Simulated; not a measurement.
# Ca2H2S2, HSE06: a self-consistent calculation at fixed positions

Program: an electronic-structure code (development build), plane waves with its own PAW datasets. The cell is a known structure type with other elements put in, then strained and with its atoms displaced. It was generated, and needn't be a real material.

## Input

Lengths are in Å, energies in eV and positions fractional. Keys for the starting density, mixing and convergence are left out.

```yaml
crystal:
  lattice:
    - [3.673027, -0.102791, -0.012389]
    - [-0.102791, 3.595492, 0.006446]
    - [-0.022073, 0.011484, 6.590329]
  atoms:
    - { symbol: Ca, position: [0.997724, 0.518309, 0.127738] }
    - { symbol: Ca, position: [0.46887, 0.010639, 0.885342] }
    - { symbol: H, position: [0.987253, 0.995339, 0.962991] }
    - { symbol: H, position: [0.510386, 0.496768, 0.003232] }
    - { symbol: S, position: [0.993113, 0.508345, 0.702657] }
    - { symbol: S, position: [0.540979, 0.011131, 0.308907] }
kpoints:
  mp_grid: { grid: [3, 3, 2], shift: [0, 0, 0] }
magnetization:
  spin_polarized: false
scf:
  occupations: { method: fermi_dirac, width: 0.0123 }
hamiltonian:
  pseudopotentials: { kind: paw }
  xc: hse06
basis:
  ecutwfc: 420
```

## Result

The hybrid ran on the mesh above. Its free energy and density were then corrected to a 5×5×3 mesh, by adding the change that a PBE run showed between the two meshes.

- Free energy: -5473.6163 eV per cell, -912.2694 eV per atom (its zero depends on the PAW datasets)
- Valence electrons: 34
- k-points at the start of the run: 10
- Spin: not polarised

Electrons near each atom are the smooth valence density's integral over a sphere (radii in Å: Ca 1.40, H 0.66, S 1.32). The spheres may overlap, only waves up to 11 Å⁻¹ are summed, and the values aren't ionic charges.

| Atom | Electrons |
|---|---|
| Ca 1 | 8.82 |
| Ca 2 | 8.93 |
| H 3 | 0.73 |
| H 4 | 0.75 |
| S 5 | 5.16 |
| S 6 | 5.20 |

Long-wave Fourier components of the smooth valence density, as its integral over the cell times exp(-iG·r), in electrons:

| h k l | d, Å | Re | Im |
|---|---|---|---|
| 0 0 1 | 6.590 | 11.0 | -0.19 |
| 1 0 0 | 3.668 | 0.16 | -0.01 |
| 0 1 0 | 3.591 | 0.05 | 0.26 |
| 0 0 2 | 3.295 | -2.68 | 0.62 |
| 1 0 -1 | 3.214 | -1.54 | 1.51 |
| 1 0 1 | 3.196 | 1.28 | -3.52 |
| 0 1 1 | 3.158 | 0.52 | 3.05 |
| 0 1 -1 | 3.149 | -0.30 | -2.64 |
| 1 -1 0 | 2.642 | -12.3 | -1.78 |
| 1 1 0 | 2.497 | -11.3 | 0.48 |
| 1 0 -2 | 2.459 | -1.76 | 10.5 |
| 1 -1 -1 | 2.458 | -5.15 | -1.83 |
| 1 -1 1 | 2.446 | -3.54 | -0.94 |
| 1 0 2 | 2.443 | -0.30 | -11.2 |

This state isn't known to be the ground state.
